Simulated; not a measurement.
# Zr12Ga8, PBE: a self-consistent calculation at fixed positions

Program: an electronic-structure code (development build), plane waves with its own PAW datasets. The cell is a slab in vacuum. It was generated, and needn't be a real material.

## Input

Lengths are in Å, energies in eV and positions fractional. Keys for the starting density, mixing and convergence are left out.

```yaml
crystal:
  lattice:
    - [7.557268, 0.0, 0.0]
    - [0.131733, 8.698487, 0.0]
    - [0.0, 0.0, 16.086463]
  atoms:
    - { symbol: Zr, position: [0.000337, 0.887579, 0.10508] }
    - { symbol: Zr, position: [0.97488, 0.683522, 0.310681] }
    - { symbol: Zr, position: [0.490307, 0.482509, 0.012708] }
    - { symbol: Zr, position: [0.513943, 0.300627, 0.210644] }
    - { symbol: Zr, position: [0.649276, 0.158247, 0.053999] }
    - { symbol: Zr, position: [0.657883, 0.949786, 0.259057] }
    - { symbol: Zr, position: [0.184036, 0.265367, 0.070607] }
    - { symbol: Zr, position: [0.192015, 0.050505, 0.299387] }
    - { symbol: Zr, position: [0.287826, 0.659595, 0.177777] }
    - { symbol: Zr, position: [0.345237, 0.453471, 0.391275] }
    - { symbol: Zr, position: [0.817735, 0.524475, 0.155783] }
    - { symbol: Zr, position: [0.775614, 0.305472, 0.354056] }
    - { symbol: Ga, position: [0.883768, 0.17387, 0.181378] }
    - { symbol: Ga, position: [0.90283, 0.982566, 0.407953] }
    - { symbol: Ga, position: [0.387929, 0.958402, 0.14128] }
    - { symbol: Ga, position: [0.361383, 0.780624, 0.320633] }
    - { symbol: Ga, position: [0.111029, 0.564729, 0.029508] }
    - { symbol: Ga, position: [0.1045, 0.387361, 0.23914] }
    - { symbol: Ga, position: [0.635818, 0.820842, 0.077351] }
    - { symbol: Ga, position: [0.642571, 0.590107, 0.293383] }
kpoints:
  mp_grid: { grid: [3, 2, 1], shift: [0.0, 0.5, 0.0] }
magnetization:
  spin_polarized: false
scf:
  occupations: { method: fermi_dirac }
  lower_state_search: "off"
hamiltonian:
  pseudopotentials: { kind: paw }
  xc: pbe
basis:
  ecutwfc: 420
```

## Result

- Free energy: -80462.1437 eV per cell, -4023.1072 eV per atom (its zero depends on the PAW datasets)
- Energy extrapolated to zero smearing: -80461.6797 eV per cell
- Valence electrons: 248
- k-points at the start of the run: 3
- Spin: not polarised

Electrons near each atom are the smooth valence density's integral over a sphere (radii in Å: Zr 1.40, Ga 1.40). The spheres may overlap, only waves up to 11 Å⁻¹ are summed, and the values aren't ionic charges.

| Atom | Electrons |
|---|---|
| Zr 1 | 9.81 |
| Zr 2 | 9.89 |
| Zr 3 | 9.85 |
| Zr 4 | 9.94 |
| Zr 5 | 9.91 |
| Zr 6 | 9.84 |
| Zr 7 | 9.82 |
| Zr 8 | 9.80 |
| Zr 9 | 9.96 |
| Zr 10 | 9.78 |
| Zr 11 | 9.94 |
| Zr 12 | 9.83 |
| Ga 13 | 12.16 |
| Ga 14 | 11.78 |
| Ga 15 | 12.16 |
| Ga 16 | 12.16 |
| Ga 17 | 11.95 |
| Ga 18 | 12.09 |
| Ga 19 | 11.99 |
| Ga 20 | 12.22 |

Long-wave Fourier components of the smooth valence density, as its integral over the cell times exp(-iG·r), in electrons:

| h k l | d, Å | Re | Im |
|---|---|---|---|
| 0 0 1 | 16.087 | 50.7 | -172 |
| 0 1 0 | 8.698 | -8.89 | 3.46 |
| 0 0 2 | 8.043 | -37.4 | -25.6 |
| 0 1 1 | 7.652 | -2.49 | -1.36 |
| 0 1 -1 | 7.652 | -10.7 | -3.31 |
| 1 0 0 | 7.556 | -1.09 | 2.18 |
| 1 0 1 | 6.839 | -5.32 | -5.24 |
| 1 0 -1 | 6.839 | -11.8 | -2.99 |
| 0 1 2 | 5.905 | -7.09 | -11.7 |
| 0 1 -2 | 5.905 | 3.62 | 6.62 |
| 1 1 0 | 5.748 | 10.9 | 6.74 |
| 1 -1 0 | 5.662 | -3.87 | 21.4 |
| 1 0 2 | 5.507 | -1.63 | 0.57 |
| 1 0 -2 | 5.507 | -0.03 | -4.90 |

This state isn't known to be the ground state.
